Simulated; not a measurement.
# K3GaF6, PBE: a self-consistent calculation at fixed positions

Program: an electronic-structure code (development build), plane waves with its own PAW datasets. The cell is strained, with displaced atoms. It was generated, and needn't be a real material.

## Input

Lengths are in Å, energies in eV and positions fractional. Keys for the starting density, mixing and convergence are left out.

```yaml
crystal:
  lattice:
    - [0.067281, 4.327656, 4.302454]
    - [4.370745, 0.064318, 4.305417]
    - [4.380773, 4.340646, 0.05429]
  atoms:
    - { symbol: K, position: [0.248254, 0.245382, 0.250281] }
    - { symbol: K, position: [0.750708, 0.751511, 0.750585] }
    - { symbol: K, position: [0.993537, 0.008193, 0.999309] }
    - { symbol: Ga, position: [0.497526, 0.506088, 0.499551] }
    - { symbol: F, position: [0.71694, 0.289312, 0.291161] }
    - { symbol: F, position: [0.297767, 0.706933, 0.288176] }
    - { symbol: F, position: [0.283937, 0.71385, 0.719092] }
    - { symbol: F, position: [0.710819, 0.289157, 0.714754] }
    - { symbol: F, position: [0.293481, 0.291488, 0.709549] }
    - { symbol: F, position: [0.702969, 0.713945, 0.296089] }
kpoints:
  mp_grid: { grid: [4, 4, 4], shift: [0.5, 0.0, 0.5] }
magnetization:
  spin_polarized: false
scf:
  occupations: { method: cold, width: 0.2352 }
  lower_state_search: "off"
hamiltonian:
  pseudopotentials: { kind: paw }
  xc: pbe
basis:
  ecutwfc: 420
```

## Result

- Free energy: -13256.9362 eV per cell, -1325.6936 eV per atom (its zero depends on the PAW datasets)
- Energy extrapolated to zero smearing: -13256.9362 eV per cell
- Valence electrons: 82
- k-points at the start of the run: 32
- Spin: not polarised

Electrons near each atom are the smooth valence density's integral over a sphere (radii in Å: K 1.40, Ga 1.40, F 0.96). The spheres may overlap, only waves up to 11 Å⁻¹ are summed, and the values aren't ionic charges.

| Atom | Electrons |
|---|---|
| K 1 | 7.82 |
| K 2 | 7.82 |
| K 3 | 7.95 |
| Ga 4 | 14.52 |
| F 5 | 6.75 |
| F 6 | 6.78 |
| F 7 | 6.75 |
| F 8 | 6.76 |
| F 9 | 6.78 |
| F 10 | 6.79 |

Long-wave Fourier components of the smooth valence density, as its integral over the cell times exp(-iG·r), in electrons:

| h k l | d, Å | Re | Im |
|---|---|---|---|
| 1 1 1 | 5.044 | -14.0 | 0.47 |
| 0 0 1 | 4.960 | -13.3 | 0.20 |
| 0 1 0 | 4.945 | -13.1 | 0.08 |
| 1 0 0 | 4.941 | -13.7 | 0.18 |
| 0 1 1 | 4.341 | 18.0 | -0.69 |
| 1 0 1 | 4.301 | 18.2 | 0.34 |
| 1 1 0 | 4.276 | 18.4 | -0.76 |
| 1 1 2 | 3.083 | 15.9 | 0.55 |
| 1 2 1 | 3.067 | 16.0 | 0.20 |
| 2 1 1 | 3.051 | 16.3 | 0.36 |
| 1 -1 0 | 3.029 | 15.7 | 1.51 |
| 1 0 -1 | 3.027 | 15.9 | -0.41 |
| 0 1 -1 | 3.015 | 15.8 | -0.49 |
| 1 2 2 | 2.637 | -1.28 | -0.17 |

This state isn't known to be the ground state.
